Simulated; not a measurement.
# Pt2Ba2, PBE: a self-consistent calculation at fixed positions

Program: an electronic-structure code (development build), plane waves with its own PAW datasets. The cell matches entry 4113101 of the Crystallography Open Database, at 1.047 times its volume per atom.

## Input

Lengths are in Å, energies in eV and positions fractional. Keys for the starting density, mixing and convergence are left out.

```yaml
crystal:
  lattice:
    - [2.567829, 4.447611, 0.0]
    - [-2.567829, 4.447611, 0.0]
    - [0.0, 0.0, 5.504305]
  atoms:
    - { symbol: Pt, position: [0.0, 0.0, 0.0] }
    - { symbol: Pt, position: [0.0, 0.0, 0.5] }
    - { symbol: Ba, position: [0.3333, 0.3334, 0.25] }
    - { symbol: Ba, position: [0.6666, 0.6667, 0.75] }
kpoints:
  mp_grid: { grid: [4, 4, 3], shift: [0.0, 0.0, 0.0] }
magnetization:
  spin_polarized: false
scf:
  occupations: { method: cold, width: 0.0297 }
  lower_state_search: "off"
hamiltonian:
  pseudopotentials: { kind: paw }
  xc: pbe
basis:
  ecutwfc: 420
```

## Result

- Free energy: -36948.3861 eV per cell, -9237.0965 eV per atom (its zero depends on the PAW datasets)
- Energy extrapolated to zero smearing: -36948.3861 eV per cell
- Valence electrons: 56
- k-points at the start of the run: 14
- Spin: not polarised

Electrons near each atom are the smooth valence density's integral over a sphere (radii in Å: Pt 1.40, Ba 1.40). The spheres may overlap, only waves up to 11 Å⁻¹ are summed, and the values aren't ionic charges.

| Atom | Electrons |
|---|---|
| Pt 1 | 16.95 |
| Pt 2 | 16.95 |
| Ba 3 | 7.40 |
| Ba 4 | 7.40 |

Long-wave Fourier components of the smooth valence density, as its integral over the cell times exp(-iG·r), in electrons:

| h k l | d, Å | Re | Im |
|---|---|---|---|
| 1 1 0 | 4.448 | 22.8 | 0.00 |
| 0 1 0 | 4.448 | 22.8 | 0.00 |
| 1 0 0 | 4.448 | 22.8 | 0.00 |
| 1 1 1 | 3.459 | 7.51 | 0.00 |
| 1 1 -1 | 3.459 | -7.51 | 0.00 |
| 0 1 1 | 3.459 | -7.51 | 0.00 |
| 0 1 -1 | 3.459 | 7.51 | 0.00 |
| 1 0 1 | 3.459 | -7.51 | 0.00 |
| 1 0 -1 | 3.459 | 7.51 | 0.00 |
| 0 0 2 | 2.752 | 14.1 | 0.00 |
| 1 2 0 | 2.568 | 23.1 | 0.00 |
| 2 1 0 | 2.568 | 23.1 | 0.00 |
| 1 -1 0 | 2.568 | 23.1 | 0.00 |
| 1 1 2 | 2.340 | 18.2 | 0.00 |

This state isn't known to be the ground state.
